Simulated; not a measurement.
# Ge2Pd2Th, PBEsol: a self-consistent calculation at fixed positions

Program: an electronic-structure code (development build), plane waves with its own PAW datasets. The cell is a known structure type with other elements put in, at an estimated volume. It was generated, and needn't be a real material.

## Input

Lengths are in Å, energies in eV and positions fractional. Keys for the starting density, mixing and convergence are left out.

```yaml
crystal:
  lattice:
    - [0.0, 4.208388, 0.0]
    - [4.208388, 0.0, 0.0]
    - [2.104194, 2.104194, -5.25282]
  atoms:
    - { symbol: Ge, position: [0.38, 0.38, 0.24] }
    - { symbol: Ge, position: [0.62, 0.62, 0.76] }
    - { symbol: Pd, position: [0.75, 0.25, 0.5] }
    - { symbol: Pd, position: [0.25, 0.75, 0.5] }
    - { symbol: Th, position: [0.0, 0.0, 0.0] }
kpoints:
  mp_grid: { grid: [5, 5, 4], shift: [0.5, 0.5, 0.5] }
magnetization:
  spin_polarized: false
scf:
  occupations: { method: fermi_dirac }
  lower_state_search: "off"
hamiltonian:
  pseudopotentials: { kind: paw }
  xc: pbesol
basis:
  ecutwfc: 420
```

## Result

- Free energy: -35380.7015 eV per cell, -7076.1403 eV per atom (its zero depends on the PAW datasets)
- Energy extrapolated to zero smearing: -35380.6577 eV per cell
- Valence electrons: 76
- k-points at the start of the run: 30
- Spin: not polarised

Electrons near each atom are the smooth valence density's integral over a sphere (radii in Å: Ge 1.40, Pd 1.40, Th 1.40). The spheres may overlap, only waves up to 11 Å⁻¹ are summed, and the values aren't ionic charges.

| Atom | Electrons |
|---|---|
| Ge 1 | 13.31 |
| Ge 2 | 13.31 |
| Pd 3 | 17.57 |
| Pd 4 | 17.57 |
| Th 5 | 8.48 |

Long-wave Fourier components of the smooth valence density, as its integral over the cell times exp(-iG·r), in electrons:

| h k l | d, Å | Re | Im |
|---|---|---|---|
| 0 0 1 | 5.253 | -21.4 | 0.00 |
| 0 1 0 | 3.907 | -10.2 | 0.00 |
| 0 1 1 | 3.907 | -10.2 | 0.00 |
| 1 0 0 | 3.907 | -10.2 | 0.00 |
| 1 0 1 | 3.907 | -10.2 | 0.00 |
| 1 1 1 | 2.976 | -0.28 | 0.00 |
| 1 -1 0 | 2.976 | -0.28 | 0.00 |
| 0 1 2 | 2.692 | 14.4 | 0.00 |
| 0 1 -1 | 2.692 | 14.4 | 0.00 |
| 1 0 2 | 2.692 | 14.4 | 0.00 |
| 1 0 -1 | 2.692 | 14.4 | 0.00 |
| 0 0 2 | 2.626 | 5.67 | 0.00 |
| 1 1 0 | 2.589 | 24.1 | 0.00 |
| 1 1 2 | 2.589 | 24.1 | 0.00 |

This state isn't known to be the ground state.
